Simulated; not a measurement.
# In8CoHo2, r2SCAN: a self-consistent calculation at fixed positions

Program: an electronic-structure code (development build), plane waves with its own PAW datasets. The cell is a known structure type with other elements put in, at an estimated volume. It was generated, and needn't be a real material.

## Input

Lengths are in Å, energies in eV and positions fractional. Keys for the starting density, mixing and convergence are left out.

```yaml
crystal:
  lattice:
    - [4.64909, 0.0, 0.0]
    - [0.0, 4.64909, 0.0]
    - [0.0, 0.0, 12.275001]
  atoms:
    - { symbol: In, position: [0.0, 0.5, 0.5] }
    - { symbol: In, position: [0.5, 0.0, 0.5] }
    - { symbol: In, position: [0.5, 0.5, 0.2962] }
    - { symbol: In, position: [0.5, 0.5, 0.7038] }
    - { symbol: Co, position: [0.0, 0.0, 0.0] }
    - { symbol: Ho, position: [0.0, 0.0, 0.3105] }
    - { symbol: Ho, position: [0.0, 0.0, 0.6895] }
    - { symbol: In, position: [0.0, 0.5, 0.1199] }
    - { symbol: In, position: [0.5, 0.0, 0.1199] }
    - { symbol: In, position: [0.0, 0.5, 0.8801] }
    - { symbol: In, position: [0.5, 0.0, 0.8801] }
kpoints:
  mp_grid: { grid: [4, 4, 2], shift: [0.5, 0.5, 0.0] }
magnetization:
  spin_polarized: false
scf:
  occupations: { method: fermi_dirac, width: 0.042 }
  lower_state_search: standard
hamiltonian:
  pseudopotentials: { kind: paw }
  xc: r2scan
basis:
  ecutwfc: 500
```

## Result

- Free energy: -72685.6996 eV per cell, -6607.7909 eV per atom (its zero depends on the PAW datasets)
- Energy extrapolated to zero smearing: -72685.5616 eV per cell
- Valence electrons: 163
- k-points at the start of the run: 16 (the crystal's symmetry wasn't imposed)
- Spin: not polarised

Electrons near each atom are the smooth valence density's integral over a sphere (radii in Å: In 1.40, Co 1.39, Ho 1.40). The spheres may overlap, only waves up to 11 Å⁻¹ are summed, and the values aren't ionic charges.

| Atom | Electrons |
|---|---|
| In 1 | 11.42 |
| In 2 | 11.42 |
| In 3 | 11.49 |
| In 4 | 11.49 |
| Co 5 | 16.55 |
| Ho 6 | 18.91 |
| Ho 7 | 18.91 |
| In 8 | 11.48 |
| In 9 | 11.48 |
| In 10 | 11.48 |
| In 11 | 11.48 |

Long-wave Fourier components of the smooth valence density, as its integral over the cell times exp(-iG·r), in electrons:

| h k l | d, Å | Re | Im |
|---|---|---|---|
| 0 0 1 | 12.275 | 5.92 | 0.00 |
| 0 0 2 | 6.138 | -4.50 | 0.00 |
| 0 1 0 | 4.649 | 28.8 | 0.00 |
| 1 0 0 | 4.649 | 28.8 | 0.00 |
| 0 1 1 | 4.348 | 8.04 | 0.00 |
| 0 1 -1 | 4.348 | 8.04 | 0.00 |
| 1 0 1 | 4.348 | 8.03 | 0.00 |
| 1 0 -1 | 4.348 | 8.03 | 0.00 |
| 0 0 3 | 4.092 | 15.3 | 0.00 |
| 0 1 2 | 3.706 | 6.63 | 0.00 |
| 0 1 -2 | 3.706 | 6.63 | 0.00 |
| 1 0 2 | 3.706 | 6.64 | 0.00 |
| 1 0 -2 | 3.706 | 6.64 | 0.00 |
| 1 1 0 | 3.287 | 9.14 | 0.00 |

This state isn't known to be the ground state.
